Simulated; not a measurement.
# Sr4Zn4As6, a composed functional: a self-consistent calculation at fixed positions

Program: an electronic-structure code (development build), plane waves with its own PAW datasets. The cell is a crystal's, with a point defect. It was generated, and needn't be a real material.

## Input

Lengths are in Å, energies in eV and positions fractional. Keys for the starting density, mixing and convergence are left out.

```yaml
crystal:
  lattice:
    - [-0.001397, 4.232197, -0.019934]
    - [7.850631, -2.118747, 0.084543]
    - [-1.090089, 2.161376, -9.711306]
  atoms:
    - { symbol: Sr, position: [0.274167, 0.886321, 0.35186] }
    - { symbol: Sr, position: [0.708774, 0.134755, 0.672919] }
    - { symbol: Sr, position: [0.373806, 0.752544, 0.967384] }
    - { symbol: Sr, position: [0.651859, 0.250806, 0.035548] }
    - { symbol: Zn, position: [0.086568, 0.770667, 0.665494] }
    - { symbol: As, position: [0.965332, 0.229856, 0.337338] }
    - { symbol: Zn, position: [0.420037, 0.487679, 0.65687] }
    - { symbol: Zn, position: [0.65353, 0.525106, 0.351616] }
    - { symbol: As, position: [0.086046, 0.021926, 0.869208] }
    - { symbol: As, position: [0.915817, 0.991102, 0.128382] }
    - { symbol: As, position: [0.149238, 0.504459, 0.202021] }
    - { symbol: As, position: [0.871036, 0.496064, 0.785691] }
    - { symbol: As, position: [0.410462, 0.237945, 0.45231] }
    - { symbol: Zn, position: [0.613184, 0.776602, 0.571642] }
kpoints:
  mp_grid: { grid: [5, 3, 2], shift: [0.0, 0.0, 0.0] }
magnetization:
  spin_polarized: false
scf:
  occupations: { method: fermi_dirac }
  lower_state_search: "off"
hamiltonian:
  pseudopotentials: { kind: paw }
  xc:
    exchange: { pbe: { weight: 1.0, kappa: 0.758, mu: 0.2098 } }
    correlation: { pbe: { weight: 1.0, beta: 0.0393 } }
basis:
  ecutwfc: 420
```

## Result

- Free energy: -56640.8449 eV per cell, -4045.7746 eV per atom (its zero depends on the PAW datasets)
- Energy extrapolated to zero smearing: -56640.7452 eV per cell
- Valence electrons: 178
- k-points at the start of the run: 16
- Spin: not polarised

Electrons near each atom are the smooth valence density's integral over a sphere (radii in Å: Sr 1.40, Zn 1.40, As 1.40). The spheres may overlap, only waves up to 11 Å⁻¹ are summed, and the values aren't ionic charges.

| Atom | Electrons |
|---|---|
| Sr 1 | 8.14 |
| Sr 2 | 8.15 |
| Sr 3 | 8.07 |
| Sr 4 | 8.12 |
| Zn 5 | 11.50 |
| As 6 | 14.19 |
| Zn 7 | 11.37 |
| Zn 8 | 11.32 |
| As 9 | 14.20 |
| As 10 | 14.16 |
| As 11 | 14.15 |
| As 12 | 14.22 |
| As 13 | 14.42 |
| Zn 14 | 11.55 |

Long-wave Fourier components of the smooth valence density, as its integral over the cell times exp(-iG·r), in electrons:

| h k l | d, Å | Re | Im |
|---|---|---|---|
| 0 0 1 | 9.690 | -15.3 | -0.11 |
| 0 1 0 | 7.793 | -3.93 | -6.51 |
| 0 1 -1 | 6.467 | 32.3 | 3.52 |
| 0 1 1 | 5.743 | -4.76 | 2.52 |
| 0 0 2 | 4.845 | -17.4 | 0.69 |
| 0 1 -2 | 4.358 | 2.30 | -3.65 |
| 1 -1 1 | 4.029 | 9.86 | 4.41 |
| 1 0 0 | 4.015 | 13.6 | 0.25 |
| 1 0 1 | 3.979 | 20.6 | -4.95 |
| 1 -1 0 | 3.963 | 7.09 | -1.20 |
| 0 1 2 | 3.908 | 42.7 | 0.11 |
| 0 2 0 | 3.896 | 11.9 | -2.26 |
| 0 2 -1 | 3.777 | 26.9 | -2.21 |
| 1 -1 2 | 3.517 | 37.0 | -2.41 |

This state isn't known to be the ground state.
